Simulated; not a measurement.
# Bi2Ga4, a composed functional: a self-consistent calculation at fixed positions

Program: an electronic-structure code (development build), plane waves with its own PAW datasets. The cell is a known structure type with other elements put in, at an estimated volume. It was generated, and needn't be a real material.

## Input

Lengths are in Å, energies in eV and positions fractional. Keys for the starting density, mixing and convergence are left out.

```yaml
crystal:
  lattice:
    - [2.763009, 4.785671, 0.0]
    - [-2.763009, 4.785671, 0.0]
    - [0.0, 0.0, 7.195766]
  atoms:
    - { symbol: Bi, position: [0.3333, 0.3334, 0.276] }
    - { symbol: Bi, position: [0.6666, 0.6667, 0.776] }
    - { symbol: Ga, position: [0.0, 0.0, 0.028] }
    - { symbol: Ga, position: [0.0, 0.0, 0.528] }
    - { symbol: Ga, position: [0.3333, 0.3334, 0.796] }
    - { symbol: Ga, position: [0.6666, 0.6667, 0.296] }
kpoints:
  mp_grid: { grid: [4, 4, 3], shift: [0.0, 0.0, 0.5] }
magnetization:
  spin_polarized: false
scf:
  occupations: { method: gaussian, width: 0.1535 }
  lower_state_search: "off"
hamiltonian:
  pseudopotentials: { kind: paw }
  xc: { exchange: r2scan, correlation: pbe }
basis:
  ecutwfc: 500
```

## Result

- Free energy: -39973.7339 eV per cell, -6662.2890 eV per atom (its zero depends on the PAW datasets)
- Energy extrapolated to zero smearing: -39973.7036 eV per cell
- Valence electrons: 82
- k-points at the start of the run: 17
- Spin: not polarised

Electrons near each atom are the smooth valence density's integral over a sphere (radii in Å: Bi 1.40, Ga 1.40). The spheres may overlap, only waves up to 11 Å⁻¹ are summed, and the values aren't ionic charges.

| Atom | Electrons |
|---|---|
| Bi 1 | 12.76 |
| Bi 2 | 12.76 |
| Ga 3 | 11.53 |
| Ga 4 | 11.53 |
| Ga 5 | 11.59 |
| Ga 6 | 11.59 |

Long-wave Fourier components of the smooth valence density, as its integral over the cell times exp(-iG·r), in electrons:

| h k l | d, Å | Re | Im |
|---|---|---|---|
| 0 1 0 | 4.786 | -0.46 | 0.01 |
| 1 0 0 | 4.786 | -0.46 | -0.01 |
| 1 1 0 | 4.786 | -0.45 | 0.00 |
| 0 1 1 | 3.985 | -0.23 | -2.23 |
| 0 1 -1 | 3.985 | 0.23 | -2.23 |
| 1 0 1 | 3.985 | -0.23 | -2.23 |
| 1 0 -1 | 3.985 | 0.23 | -2.23 |
| 1 1 1 | 3.985 | 0.23 | 2.23 |
| 1 1 -1 | 3.985 | -0.23 | 2.23 |
| 0 0 2 | 3.598 | -15.7 | 9.97 |
| 0 1 2 | 2.876 | 31.0 | -13.3 |
| 0 1 -2 | 2.876 | 31.0 | 13.3 |
| 1 0 2 | 2.876 | 31.0 | -13.3 |
| 1 0 -2 | 2.876 | 31.0 | 13.3 |

This state isn't known to be the ground state.
